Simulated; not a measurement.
# Pd3Tb, a composed functional: a self-consistent calculation at fixed positions

Program: an electronic-structure code (development build), plane waves with its own PAW datasets. The cell is disordered. It was generated, and needn't be a real material.

## Input

Lengths are in Å, energies in eV and positions fractional. Keys for the starting density, mixing and convergence are left out.

```yaml
crystal:
  lattice:
    - [4.930237, -0.419837, 0.397231]
    - [-0.339147, 4.517064, -0.056588]
    - [-1.493101, -0.150144, 3.358439]
  atoms:
    - { symbol: Pd, position: [0.789996, 0.331337, 0.776105] }
    - { symbol: Pd, position: [0.872599, 0.758652, 0.273932] }
    - { symbol: Pd, position: [0.398103, 0.612223, 0.439317] }
    - { symbol: Tb, position: [0.292958, 0.079501, 0.948238] }
kpoints:
  mp_grid: { grid: [4, 4, 5], shift: [0.0, 0.5, 0.5] }
magnetization:
  spin_polarized: false
scf:
  occupations: { method: gaussian, width: 0.0134 }
  lower_state_search: "off"
hamiltonian:
  pseudopotentials: { kind: paw }
  xc:
    exchange: { pbe: { weight: 1.0, kappa: 1.101, mu: 0.204 } }
    correlation: pbe
basis:
  ecutwfc: 420
```

## Result

- Free energy: -30820.1048 eV per cell, -7705.0262 eV per atom (its zero depends on the PAW datasets)
- Energy extrapolated to zero smearing: -30820.1040 eV per cell
- Valence electrons: 73
- k-points at the start of the run: 40
- Spin: not polarised

Electrons near each atom are the smooth valence density's integral over a sphere (radii in Å: Pd 1.40, Tb 1.40). The spheres may overlap, only waves up to 11 Å⁻¹ are summed, and the values aren't ionic charges.

| Atom | Electrons |
|---|---|
| Pd 1 | 17.32 |
| Pd 2 | 17.32 |
| Pd 3 | 17.38 |
| Tb 4 | 16.95 |

Long-wave Fourier components of the smooth valence density, as its integral over the cell times exp(-iG·r), in electrons:

| h k l | d, Å | Re | Im |
|---|---|---|---|
| 1 0 0 | 4.618 | -1.82 | 1.79 |
| 0 1 0 | 4.458 | -4.61 | 4.31 |
| 1 -1 0 | 3.534 | 3.07 | -11.8 |
| 0 0 1 | 3.466 | 0.38 | -0.74 |
| 1 0 -1 | 3.364 | 7.49 | -0.94 |
| 1 1 0 | 2.957 | 4.06 | -8.45 |
| 0 1 -1 | 2.848 | -8.82 | -15.4 |
| 1 -1 -1 | 2.755 | -5.88 | -0.70 |
| 0 1 1 | 2.637 | 38.4 | -13.7 |
| 1 1 -1 | 2.621 | -30.8 | -16.9 |
| 1 0 1 | 2.412 | 2.47 | -5.25 |
| 2 0 -1 | 2.311 | -17.5 | 6.81 |
| 2 0 0 | 2.309 | -13.4 | 26.7 |
| 1 -1 1 | 2.265 | 0.29 | -30.7 |

This state isn't known to be the ground state.
